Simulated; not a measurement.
# Be8B2, r2SCAN: a self-consistent calculation at fixed positions

Program: an electronic-structure code (development build), plane waves with its own PAW datasets. The cell is strained, with displaced atoms. It was generated, and needn't be a real material.

## Input

Lengths are in Å, energies in eV and positions fractional. Keys for the starting density, mixing and convergence are left out.

```yaml
crystal:
  lattice:
    - [3.473264, -0.036479, -0.076329]
    - [-0.036479, 3.435217, -0.012036]
    - [-0.159726, -0.025187, 6.978301]
  atoms:
    - { symbol: Be, position: [0.999131, 0.00886, 0.996314] }
    - { symbol: Be, position: [0.503513, 0.507422, 0.002366] }
    - { symbol: Be, position: [0.005245, 0.518701, 0.473953] }
    - { symbol: Be, position: [0.507813, 0.98975, 0.5185] }
    - { symbol: B, position: [0.998427, 0.511718, 0.16429] }
    - { symbol: B, position: [0.501813, 0.985078, 0.82456] }
    - { symbol: Be, position: [0.985357, 0.002427, 0.310709] }
    - { symbol: Be, position: [0.514888, 0.510736, 0.300329] }
    - { symbol: Be, position: [0.506002, 0.480711, 0.699146] }
    - { symbol: Be, position: [0.021823, 0.009052, 0.697031] }
kpoints:
  mp_grid: { grid: [5, 5, 3], shift: [0.5, 0.0, 0.5] }
magnetization:
  spin_polarized: false
scf:
  occupations: { method: methfessel_paxton, width: 0.0782 }
  lower_state_search: "off"
hamiltonian:
  pseudopotentials: { kind: paw }
  xc: r2scan
basis:
  ecutwfc: 500
```

## Result

- Free energy: -1059.4795 eV per cell, -105.9480 eV per atom (its zero depends on the PAW datasets)
- Energy extrapolated to zero smearing: -1059.4794 eV per cell
- Valence electrons: 22
- k-points at the start of the run: 38
- Spin: not polarised

Electrons near each atom are the smooth valence density's integral over a sphere (radii in Å: Be 1.31, B 1.15). The spheres may overlap, only waves up to 11 Å⁻¹ are summed, and the values aren't ionic charges.

| Atom | Electrons |
|---|---|
| Be 1 | 2.26 |
| Be 2 | 2.30 |
| Be 3 | 2.43 |
| Be 4 | 2.41 |
| B 5 | 3.09 |
| B 6 | 3.14 |
| Be 7 | 2.45 |
| Be 8 | 2.45 |
| Be 9 | 2.48 |
| Be 10 | 2.48 |

Long-wave Fourier components of the smooth valence density, as its integral over the cell times exp(-iG·r), in electrons:

| h k l | d, Å | Re | Im |
|---|---|---|---|
| 0 0 1 | 6.973 | 0.43 | 0.05 |
| 0 0 2 | 3.486 | -1.20 | 0.04 |
| 1 0 0 | 3.470 | -0.02 | 0.16 |
| 0 1 0 | 3.435 | 0.01 | 0.37 |
| 1 0 -1 | 3.164 | -0.16 | 3.00 |
| 0 1 -1 | 3.091 | -0.31 | -2.93 |
| 0 1 1 | 3.072 | -0.04 | 2.93 |
| 1 0 1 | 3.052 | 0.23 | -2.81 |
| 1 0 -2 | 2.517 | 0.25 | 1.56 |
| 1 -1 0 | 2.467 | -0.77 | -0.02 |
| 0 1 -2 | 2.456 | -0.01 | -1.55 |
| 0 1 2 | 2.437 | -0.18 | 1.53 |
| 1 1 0 | 2.415 | -0.78 | -0.09 |
| 1 0 2 | 2.406 | 0.09 | -1.34 |

This state isn't known to be the ground state.
